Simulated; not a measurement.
# Zr2Se2In2, r2SCAN: a self-consistent calculation at fixed positions

Program: an electronic-structure code (development build), plane waves with its own PAW datasets. The cell is a known structure type with other elements put in, then strained and with its atoms displaced. It was generated, and needn't be a real material.

## Input

Lengths are in Å, energies in eV and positions fractional. Keys for the starting density, mixing and convergence are left out.

```yaml
crystal:
  lattice:
    - [3.851997, -0.01231, -0.003758]
    - [-0.01231, 3.854914, -0.006426]
    - [-0.008387, -0.014342, 8.55452]
  atoms:
    - { symbol: Zr, position: [0.00451, 0.511548, 0.271047] }
    - { symbol: Zr, position: [0.506639, 0.979058, 0.732381] }
    - { symbol: Se, position: [0.979098, 0.515456, 0.621134] }
    - { symbol: Se, position: [0.492781, 0.992301, 0.37822] }
    - { symbol: In, position: [0.976308, 0.007616, 0.977777] }
    - { symbol: In, position: [0.543048, 0.518979, 0.994731] }
kpoints:
  mp_grid: { grid: [5, 5, 2], shift: [0.0, 0.5, 0.5] }
magnetization:
  spin_polarized: false
scf:
  occupations: { method: cold, width: 0.0368 }
  lower_state_search: "off"
hamiltonian:
  pseudopotentials: { kind: paw }
  xc: r2scan
basis:
  ecutwfc: 500
```

## Result

- Free energy: -30574.3353 eV per cell, -5095.7226 eV per atom (its zero depends on the PAW datasets)
- Energy extrapolated to zero smearing: -30574.3355 eV per cell
- Valence electrons: 82
- k-points at the start of the run: 25
- Spin: not polarised

Electrons near each atom are the smooth valence density's integral over a sphere (radii in Å: Zr 1.40, Se 1.40, In 1.40). The spheres may overlap, only waves up to 11 Å⁻¹ are summed, and the values aren't ionic charges.

| Atom | Electrons |
|---|---|
| Zr 1 | 9.82 |
| Zr 2 | 9.98 |
| Se 3 | 15.15 |
| Se 4 | 15.14 |
| In 5 | 11.91 |
| In 6 | 11.89 |

Long-wave Fourier components of the smooth valence density, as its integral over the cell times exp(-iG·r), in electrons:

| h k l | d, Å | Re | Im |
|---|---|---|---|
| 0 0 1 | 8.555 | -0.57 | 2.06 |
| 0 0 2 | 4.277 | 4.41 | 3.65 |
| 0 1 0 | 3.855 | 0.08 | 4.04 |
| 1 0 0 | 3.852 | 0.09 | 5.00 |
| 0 1 -1 | 3.519 | 0.94 | 1.12 |
| 1 0 -1 | 3.515 | 2.23 | -0.85 |
| 0 1 1 | 3.510 | -0.67 | -2.75 |
| 1 0 1 | 3.510 | -2.20 | 6.51 |
| 0 1 -2 | 2.868 | -0.95 | -20.6 |
| 1 0 -2 | 2.865 | -1.46 | 19.9 |
| 1 0 2 | 2.860 | 1.64 | -14.0 |
| 0 1 2 | 2.859 | 0.23 | 19.5 |
| 0 0 3 | 2.852 | 31.2 | 3.59 |
| 1 -1 0 | 2.733 | -16.9 | -1.29 |

This state isn't known to be the ground state.
